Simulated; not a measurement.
# Se4ScAlCd, a composed functional: a self-consistent calculation at fixed positions

Program: an electronic-structure code (development build), plane waves with its own PAW datasets. The cell is a crystal's, with a point defect. It was generated, and needn't be a real material.

## Input

Lengths are in Å, energies in eV and positions fractional. Keys for the starting density, mixing and convergence are left out.

```yaml
crystal:
  lattice:
    - [0.058832, 5.820764, 0.058482]
    - [5.893165, 0.058832, 0.093916]
    - [2.888734, 2.885458, -5.377442]
  atoms:
    - { symbol: Se, position: [0.341038, 0.407737, 0.777148] }
    - { symbol: Se, position: [0.590555, 0.166813, 0.271935] }
    - { symbol: Se, position: [0.85123, 0.868894, 0.724015] }
    - { symbol: Se, position: [0.127931, 0.586426, 0.277872] }
    - { symbol: Sc, position: [0.720382, 0.260082, 0.50761] }
    - { symbol: Al, position: [0.5305, 0.522961, 0.98662] }
    - { symbol: Cd, position: [0.989726, 0.991628, 0.975908] }
kpoints:
  mp_grid: { grid: [4, 4, 4], shift: [0.0, 0.0, 0.5] }
magnetization:
  spin_polarized: false
scf:
  occupations: { method: fermi_dirac }
  lower_state_search: "off"
hamiltonian:
  pseudopotentials: { kind: paw }
  xc: { exchange: { rpbe: 0.53, pbe: 0.47 }, correlation: pbe }
total_charge: 1
basis:
  ecutwfc: 420
```

## Result

- Free energy: -32837.0213 eV per cell, -4691.0030 eV per atom (its zero depends on the PAW datasets)
- Energy extrapolated to zero smearing: -32836.9233 eV per cell
- Valence electrons: 97
- k-points at the start of the run: 32
- Spin: not polarised

Electrons near each atom are the smooth valence density's integral over a sphere (radii in Å: Se 1.40, Sc 1.40, Al 1.40, Cd 1.40). The spheres may overlap, only waves up to 11 Å⁻¹ are summed, and the values aren't ionic charges.

| Atom | Electrons |
|---|---|
| Se 1 | 14.98 |
| Se 2 | 15.19 |
| Se 3 | 15.19 |
| Se 4 | 14.96 |
| Sc 5 | 9.82 |
| Al 6 | 2.31 |
| Cd 7 | 18.63 |

Long-wave Fourier components of the smooth valence density, as its integral over the cell times exp(-iG·r), in electrons:

| h k l | d, Å | Re | Im |
|---|---|---|---|
| 0 0 1 | 5.451 | 5.72 | 3.08 |
| 0 1 0 | 5.252 | 7.87 | -9.88 |
| 1 0 0 | 5.176 | 12.5 | 6.90 |
| 0 1 1 | 5.115 | 6.24 | 12.3 |
| 1 0 1 | 5.092 | 11.7 | -4.96 |
| 1 1 1 | 4.181 | 9.20 | -0.77 |
| 1 -1 0 | 4.100 | 9.96 | 2.21 |
| 1 1 0 | 3.377 | 17.5 | 48.7 |
| 1 -1 1 | 3.289 | 16.3 | 47.4 |
| 1 -1 -1 | 3.263 | 32.6 | -42.0 |
| 1 1 2 | 3.260 | 17.0 | -37.3 |
| 0 1 -1 | 3.137 | 17.5 | 1.06 |
| 1 0 -1 | 3.110 | 14.1 | -12.1 |
| 1 0 2 | 3.055 | 19.8 | 9.27 |

This state isn't known to be the ground state.
